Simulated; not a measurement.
# F2O2Cl2Pb4, PBE: a self-consistent calculation at fixed positions

Program: an electronic-structure code (development build), plane waves with its own PAW datasets. The cell is strained, with displaced atoms. It was generated, and needn't be a real material.

## Input

Lengths are in Å, energies in eV and positions fractional. Keys for the starting density, mixing and convergence are left out.

```yaml
crystal:
  lattice:
    - [-5.809504, -0.09696, 0.150959]
    - [-0.096536, -5.692634, 0.041363]
    - [-0.116296, 2.801027, 6.195532]
  atoms:
    - { symbol: F, position: [0.510717, 0.269252, 0.513204] }
    - { symbol: F, position: [0.51293, 0.71158, 0.508786] }
    - { symbol: O, position: [0.007977, 0.205884, 0.50439] }
    - { symbol: O, position: [0.982421, 0.757812, 0.505318] }
    - { symbol: Cl, position: [0.771583, 0.254197, 0.017451] }
    - { symbol: Cl, position: [0.229076, 0.747054, 0.98413] }
    - { symbol: Pb, position: [0.789948, 0.916949, 0.286605] }
    - { symbol: Pb, position: [0.19959, 0.402438, 0.322452] }
    - { symbol: Pb, position: [0.787927, 0.61439, 0.706283] }
    - { symbol: Pb, position: [0.203537, 0.121984, 0.751498] }
kpoints:
  mp_grid: { grid: [3, 4, 3], shift: [0.0, 0.0, 0.0] }
magnetization:
  spin_polarized: false
scf:
  occupations: { method: fermi_dirac }
  lower_state_search: "off"
hamiltonian:
  pseudopotentials: { kind: paw }
  xc: pbe
basis:
  ecutwfc: 420
```

## Result

- Free energy: -52540.4767 eV per cell, -5254.0477 eV per atom (its zero depends on the PAW datasets)
- Energy extrapolated to zero smearing: -52540.4767 eV per cell
- Valence electrons: 96
- k-points at the start of the run: 19
- Spin: not polarised

Electrons near each atom are the smooth valence density's integral over a sphere (radii in Å: F 0.96, O 0.95, Cl 1.28, Pb 1.40). The spheres may overlap, only waves up to 11 Å⁻¹ are summed, and the values aren't ionic charges.

| Atom | Electrons |
|---|---|
| F 1 | 6.67 |
| F 2 | 6.67 |
| O 3 | 5.67 |
| O 4 | 5.67 |
| Cl 5 | 6.19 |
| Cl 6 | 6.19 |
| Pb 7 | 11.90 |
| Pb 8 | 11.94 |
| Pb 9 | 11.96 |
| Pb 10 | 11.82 |

Long-wave Fourier components of the smooth valence density, as its integral over the cell times exp(-iG·r), in electrons:

| h k l | d, Å | Re | Im |
|---|---|---|---|
| 0 0 1 | 6.209 | -23.4 | 2.24 |
| 1 0 0 | 5.801 | 11.8 | 1.72 |
| 0 1 0 | 5.199 | -0.66 | -1.10 |
| 0 1 -1 | 5.147 | 5.06 | 0.80 |
| 1 0 1 | 4.354 | 2.80 | -2.60 |
| 1 0 -1 | 4.133 | -1.14 | -1.35 |
| 1 1 0 | 3.976 | -9.65 | 0.92 |
| 1 1 -1 | 3.866 | -14.6 | -0.96 |
| 1 -1 1 | 3.834 | 9.43 | 0.92 |
| 1 -1 0 | 3.775 | 16.7 | 2.10 |
| 0 1 1 | 3.369 | 2.90 | -1.47 |
| 0 1 -2 | 3.326 | -6.36 | -0.91 |
| 0 0 2 | 3.105 | 1.53 | 3.47 |
| 1 1 1 | 2.995 | 30.3 | -4.36 |

This state isn't known to be the ground state.
